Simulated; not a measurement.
# AgHg2Ti, PBE: a self-consistent calculation at fixed positions

Program: an electronic-structure code (development build), plane waves with its own PAW datasets. The cell matches entry 1509376 of the Crystallography Open Database, at 1.038 times its volume per atom.

## Input

Lengths are in Å, energies in eV and positions fractional. Keys for the starting density, mixing and convergence are left out.

```yaml
crystal:
  lattice:
    - [4.202403, 0.0, 0.0]
    - [0.0, 4.202403, 0.0]
    - [0.0, 0.0, 4.111266]
  atoms:
    - { symbol: Ag, position: [0.0, 0.0, 0.0] }
    - { symbol: Hg, position: [0.0, 0.5, 0.5] }
    - { symbol: Hg, position: [0.5, 0.0, 0.5] }
    - { symbol: Ti, position: [0.5, 0.5, 0.0] }
kpoints:
  mp_grid: { grid: [4, 4, 5], shift: [0.0, 0.0, 0.0] }
magnetization:
  spin_polarized: false
scf:
  occupations: { method: fermi_dirac }
  lower_state_search: "off"
hamiltonian:
  pseudopotentials: { kind: paw }
  xc: pbe
basis:
  ecutwfc: 420
```

## Result

- Free energy: -37716.5554 eV per cell, -9429.1389 eV per atom (its zero depends on the PAW datasets)
- Energy extrapolated to zero smearing: -37716.4626 eV per cell
- Valence electrons: 71
- k-points at the start of the run: 18
- Spin: not polarised

Electrons near each atom are the smooth valence density's integral over a sphere (radii in Å: Ag 1.40, Hg 1.40, Ti 1.40). The spheres may overlap, only waves up to 11 Å⁻¹ are summed, and the values aren't ionic charges.

| Atom | Electrons |
|---|---|
| Ag 1 | 18.18 |
| Hg 2 | 18.76 |
| Hg 3 | 18.76 |
| Ti 4 | 10.71 |

Long-wave Fourier components of the smooth valence density, as its integral over the cell times exp(-iG·r), in electrons:

| h k l | d, Å | Re | Im |
|---|---|---|---|
| 0 1 0 | 4.202 | 6.21 | 0.00 |
| 1 0 0 | 4.202 | 6.21 | 0.00 |
| 0 0 1 | 4.111 | -6.65 | 0.00 |
| 1 1 0 | 2.971 | -5.07 | 0.00 |
| 1 -1 0 | 2.971 | -5.07 | 0.00 |
| 0 1 1 | 2.939 | 5.33 | 0.00 |
| 0 1 -1 | 2.939 | 5.33 | 0.00 |
| 1 0 1 | 2.939 | 5.33 | 0.00 |
| 1 0 -1 | 2.939 | 5.33 | 0.00 |
| 1 1 1 | 2.408 | 36.3 | 0.00 |
| 1 1 -1 | 2.408 | 36.3 | 0.00 |
| 1 -1 1 | 2.408 | 36.3 | 0.00 |
| 1 -1 -1 | 2.408 | 36.3 | 0.00 |
| 0 2 0 | 2.101 | 30.7 | 0.00 |

This state isn't known to be the ground state.
